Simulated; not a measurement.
# ClAu2Si2, a composed functional: a self-consistent calculation at fixed positions

Program: an electronic-structure code (development build), plane waves with its own PAW datasets. The cell is a known structure type with other elements put in, at an estimated volume. It was generated, and needn't be a real material.

## Input

Lengths are in Å, energies in eV and positions fractional. Keys for the starting density, mixing and convergence are left out.

```yaml
crystal:
  lattice:
    - [0.0, 4.375391, 0.0]
    - [4.375391, 0.0, 0.0]
    - [2.187696, 2.187696, -5.074238]
  atoms:
    - { symbol: Cl, position: [0.0, 0.0, 0.0] }
    - { symbol: Au, position: [0.75, 0.25, 0.5] }
    - { symbol: Au, position: [0.25, 0.75, 0.5] }
    - { symbol: Si, position: [0.362, 0.362, 0.276] }
    - { symbol: Si, position: [0.638, 0.638, 0.724] }
kpoints:
  mp_grid: { grid: [5, 5, 4], shift: [0.0, 0.0, 0.0] }
magnetization:
  spin_polarized: false
scf:
  occupations: { method: tetrahedron }
  lower_state_search: "off"
hamiltonian:
  pseudopotentials: { kind: paw }
  xc: { exchange: r2scan, correlation: pbesol }
basis:
  ecutwfc: 500
```

## Result

- Free energy: -28723.0050 eV per cell, -5744.6010 eV per atom (its zero depends on the PAW datasets)
- Valence electrons: 53
- k-points at the start of the run: 33
- Spin: not polarised

Electrons near each atom are the smooth valence density's integral over a sphere (radii in Å: Cl 1.28, Au 1.40, Si 1.40). The spheres may overlap, only waves up to 11 Å⁻¹ are summed, and the values aren't ionic charges.

| Atom | Electrons |
|---|---|
| Cl 1 | 6.20 |
| Au 2 | 18.06 |
| Au 3 | 18.06 |
| Si 4 | 3.37 |
| Si 5 | 3.37 |

Long-wave Fourier components of the smooth valence density, as its integral over the cell times exp(-iG·r), in electrons:

| h k l | d, Å | Re | Im |
|---|---|---|---|
| 0 0 1 | 5.074 | -26.8 | 0.00 |
| 0 1 0 | 4.018 | 2.46 | 0.00 |
| 0 1 1 | 4.018 | 2.46 | 0.00 |
| 1 0 0 | 4.018 | 2.46 | 0.00 |
| 1 0 1 | 4.018 | 2.46 | 0.00 |
| 1 1 1 | 3.094 | -18.1 | 0.00 |
| 1 -1 0 | 3.094 | -18.1 | 0.00 |
| 0 1 2 | 2.676 | 4.13 | 0.00 |
| 0 1 -1 | 2.676 | 4.13 | 0.00 |
| 1 0 2 | 2.676 | 4.13 | 0.00 |
| 1 0 -1 | 2.676 | 4.13 | 0.00 |
| 1 1 0 | 2.642 | 23.3 | 0.00 |
| 1 1 2 | 2.642 | 23.3 | 0.00 |
| 1 -1 1 | 2.642 | 23.3 | 0.00 |

This state isn't known to be the ground state.
